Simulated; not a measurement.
# NaCrS2, a composed functional: a self-consistent calculation at fixed positions

Program: an electronic-structure code (development build), plane waves with its own PAW datasets. The cell is strained, with displaced atoms. It was generated, and needn't be a real material.

## Input

Lengths are in Å, energies in eV and positions fractional. Keys for the starting density, mixing and convergence are left out.

```yaml
crystal:
  lattice:
    - [3.602668, 0.033111, 0.001152]
    - [-1.772659, 3.071974, 0.001359]
    - [-1.789684, 1.017012, 6.512097]
  atoms:
    - { symbol: Na, position: [0.512451, 0.535531, 0.513539] }
    - { symbol: Cr, position: [0.035889, 0.970946, 0.020163] }
    - { symbol: S, position: [0.264599, 0.76024, 0.795901] }
    - { symbol: S, position: [0.708167, 0.217678, 0.196991] }
kpoints:
  mp_grid: { grid: [6, 6, 3], shift: [0.0, 0.5, 0.0] }
magnetization:
  spin_polarized: false
scf:
  occupations: { method: fermi_dirac, width: 0.0193 }
  lower_state_search: "off"
hamiltonian:
  pseudopotentials: { kind: paw }
  xc: { exchange: slater, correlation: pbe }
basis:
  ecutwfc: 420
```

## Result

- Free energy: -6460.5992 eV per cell, -1615.1498 eV per atom (its zero depends on the PAW datasets)
- Energy extrapolated to zero smearing: -6460.5926 eV per cell
- Valence electrons: 35
- k-points at the start of the run: 54
- Spin: not polarised

Electrons near each atom are the smooth valence density's integral over a sphere (radii in Å: Na 1.40, Cr 1.40, S 1.32). The spheres may overlap, only waves up to 11 Å⁻¹ are summed, and the values aren't ionic charges.

| Atom | Electrons |
|---|---|
| Na 1 | 8.35 |
| Cr 2 | 13.43 |
| S 3 | 5.25 |
| S 4 | 5.37 |

Long-wave Fourier components of the smooth valence density, as the integral over the cell of the density times exp(-iG·r), in electrons:

| h k l | d, Å | Re | Im |
|---|---|---|---|
| 0 0 1 | 6.512 | 7.45 | -0.81 |
| 0 0 2 | 3.256 | 11.4 | -3.85 |
| 1 0 0 | 3.098 | 1.59 | -1.70 |
| 0 1 0 | 3.050 | 3.47 | 3.26 |
| 1 -1 -1 | 3.049 | 1.12 | -4.16 |
| 1 0 -1 | 2.986 | 10.8 | -1.22 |
| 0 1 1 | 2.946 | 11.0 | -1.94 |
| 1 -1 0 | 2.943 | 9.96 | -2.84 |
| 1 0 1 | 2.641 | 17.6 | -3.58 |
| 1 -1 -2 | 2.610 | 17.4 | 0.52 |
| 0 1 -1 | 2.609 | 17.9 | 1.88 |
| 1 0 -2 | 2.445 | 0.57 | -0.42 |
| 0 1 2 | 2.424 | 0.19 | 1.49 |
| 1 -1 1 | 2.422 | -0.30 | -4.48 |

This state isn't known to be the ground state. Spin polarisation was switched off, and a magnetic state may lie much lower.
